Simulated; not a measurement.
# NBa2H, a composed functional: a self-consistent calculation at fixed positions

Program: an electronic-structure code (development build), plane waves with its own PAW datasets. The cell is strained, with displaced atoms. It was generated, and needn't be a real material.

## Input

Lengths are in Å, energies in eV and positions fractional. Keys for the starting density, mixing and convergence are left out.

```yaml
crystal:
  lattice:
    - [4.113883, -0.026484, 0.115665]
    - [-2.079878, 3.636758, 0.036985]
    - [0.211542, -2.229907, 6.831399]
  atoms:
    - { symbol: "N", position: [0.527988, 0.994691, 0.494975] }
    - { symbol: Ba, position: [0.159769, 0.404897, 0.729552] }
    - { symbol: Ba, position: [0.744803, 0.507592, 0.317343] }
    - { symbol: H, position: [0.0075, 0.977117, 0.940138] }
kpoints:
  mp_grid: { grid: [5, 5, 3], shift: [0.5, 0.0, 0.0] }
magnetization:
  spin_polarized: false
scf:
  occupations: { method: fermi_dirac }
  lower_state_search: "off"
hamiltonian:
  pseudopotentials: { kind: paw }
  xc: { exchange: rpbe, correlation: vwn5 }
basis:
  ecutwfc: 420
```

## Result

- Free energy: -12458.6044 eV per cell, -3114.6511 eV per atom (its zero depends on the PAW datasets)
- Energy extrapolated to zero smearing: -12458.6043 eV per cell
- Valence electrons: 26
- k-points at the start of the run: 38
- Spin: not polarised

Electrons near each atom are the smooth valence density's integral over a sphere (radii in Å: N 1.02, Ba 1.40, H 0.66). The spheres may overlap, only waves up to 11 Å⁻¹ are summed, and the values aren't ionic charges.

| Atom | Electrons |
|---|---|
| N 1 | 4.73 |
| Ba 2 | 7.44 |
| Ba 3 | 7.49 |
| H 4 | 0.66 |

Long-wave Fourier components of the smooth valence density, as its integral over the cell times exp(-iG·r), in electrons:

| h k l | d, Å | Re | Im |
|---|---|---|---|
| 0 0 1 | 6.879 | -8.27 | 0.85 |
| 1 0 0 | 3.544 | -0.83 | 1.41 |
| 0 1 -1 | 3.533 | -3.58 | -0.37 |
| 1 -1 0 | 3.529 | -2.59 | 0.70 |
| 0 1 0 | 3.474 | -2.99 | -1.98 |
| 0 0 2 | 3.439 | -2.41 | 3.08 |
| 1 -1 1 | 3.421 | -3.42 | 0.48 |
| 1 0 -1 | 3.282 | -2.66 | -4.66 |
| 1 0 1 | 3.034 | 10.6 | 0.65 |
| 1 -1 -1 | 2.919 | 10.4 | -0.26 |
| 0 1 -2 | 2.891 | 9.65 | 2.80 |
| 0 1 1 | 2.797 | 0.75 | 0.62 |
| 1 -1 2 | 2.743 | 0.11 | 0.18 |
| 1 0 -2 | 2.596 | -1.29 | 0.92 |

This state isn't known to be the ground state.
